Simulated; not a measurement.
# V8Hf4, r2SCAN: a self-consistent calculation at fixed positions

Program: an electronic-structure code (development build), plane waves with its own PAW datasets. The cell is disordered. It was generated, and needn't be a real material.

## Input

Lengths are in Å, energies in eV and positions fractional. Keys for the starting density, mixing and convergence are left out.

```yaml
crystal:
  lattice:
    - [6.617563, 0.883798, 0.023668]
    - [0.209079, 5.720244, 0.193613]
    - [0.014642, 1.317258, 5.759011]
  atoms:
    - { symbol: V, position: [0.509375, 0.097839, 0.048892] }
    - { symbol: V, position: [0.939185, 0.943739, 0.192013] }
    - { symbol: V, position: [0.532681, 0.211213, 0.510693] }
    - { symbol: V, position: [0.206685, 0.446815, 0.638602] }
    - { symbol: V, position: [0.472817, 0.548249, 0.098973] }
    - { symbol: V, position: [0.808743, 0.236407, 0.80558] }
    - { symbol: V, position: [0.225681, 0.929036, 0.896137] }
    - { symbol: V, position: [0.060595, 0.127675, 0.499093] }
    - { symbol: Hf, position: [0.054075, 0.396039, 0.063336] }
    - { symbol: Hf, position: [0.844379, 0.788224, 0.725297] }
    - { symbol: Hf, position: [0.398725, 0.816999, 0.451506] }
    - { symbol: Hf, position: [0.776897, 0.54688, 0.383494] }
kpoints:
  mp_grid: { grid: [3, 4, 3], shift: [0.0, 0.0, 0.5] }
magnetization:
  spin_polarized: false
scf:
  occupations: { method: fermi_dirac }
  lower_state_search: "off"
hamiltonian:
  pseudopotentials: { kind: paw }
  xc: r2scan
basis:
  ecutwfc: 500
```

## Result

- Free energy: -86260.3516 eV per cell, -7188.3626 eV per atom (its zero depends on the PAW datasets)
- Energy extrapolated to zero smearing: -86260.0630 eV per cell
- Valence electrons: 208
- k-points at the start of the run: 19
- Spin: not polarised

Electrons near each atom are the smooth valence density's integral over a sphere (radii in Å: V 1.40, Hf 1.40). The spheres may overlap, only waves up to 11 Å⁻¹ are summed, and the values aren't ionic charges.

| Atom | Electrons |
|---|---|
| V 1 | 12.11 |
| V 2 | 12.25 |
| V 3 | 12.19 |
| V 4 | 12.16 |
| V 5 | 12.05 |
| V 6 | 12.47 |
| V 7 | 12.20 |
| V 8 | 12.58 |
| Hf 9 | 24.22 |
| Hf 10 | 24.10 |
| Hf 11 | 24.18 |
| Hf 12 | 24.40 |

Long-wave Fourier components of the smooth valence density, as its integral over the cell times exp(-iG·r), in electrons:

| h k l | d, Å | Re | Im |
|---|---|---|---|
| 1 0 0 | 6.581 | 16.7 | 10.1 |
| 0 0 1 | 5.711 | -14.4 | -2.15 |
| 0 1 0 | 5.461 | -5.07 | 7.26 |
| 1 1 0 | 4.591 | -16.2 | -21.0 |
| 0 1 1 | 4.568 | -3.31 | -4.52 |
| 1 0 -1 | 4.331 | 19.1 | -21.4 |
| 1 0 1 | 4.296 | 14.1 | 3.74 |
| 1 1 1 | 4.008 | -29.5 | 14.7 |
| 1 -1 0 | 3.898 | -3.25 | -0.72 |
| 1 -1 -1 | 3.540 | -4.80 | 8.03 |
| 0 1 -1 | 3.526 | 0.23 | -32.8 |
| 2 0 0 | 3.290 | 11.1 | 26.4 |
| 1 1 -1 | 3.263 | 23.1 | 19.7 |
| 2 1 0 | 3.050 | -29.4 | -8.54 |

This state isn't known to be the ground state.
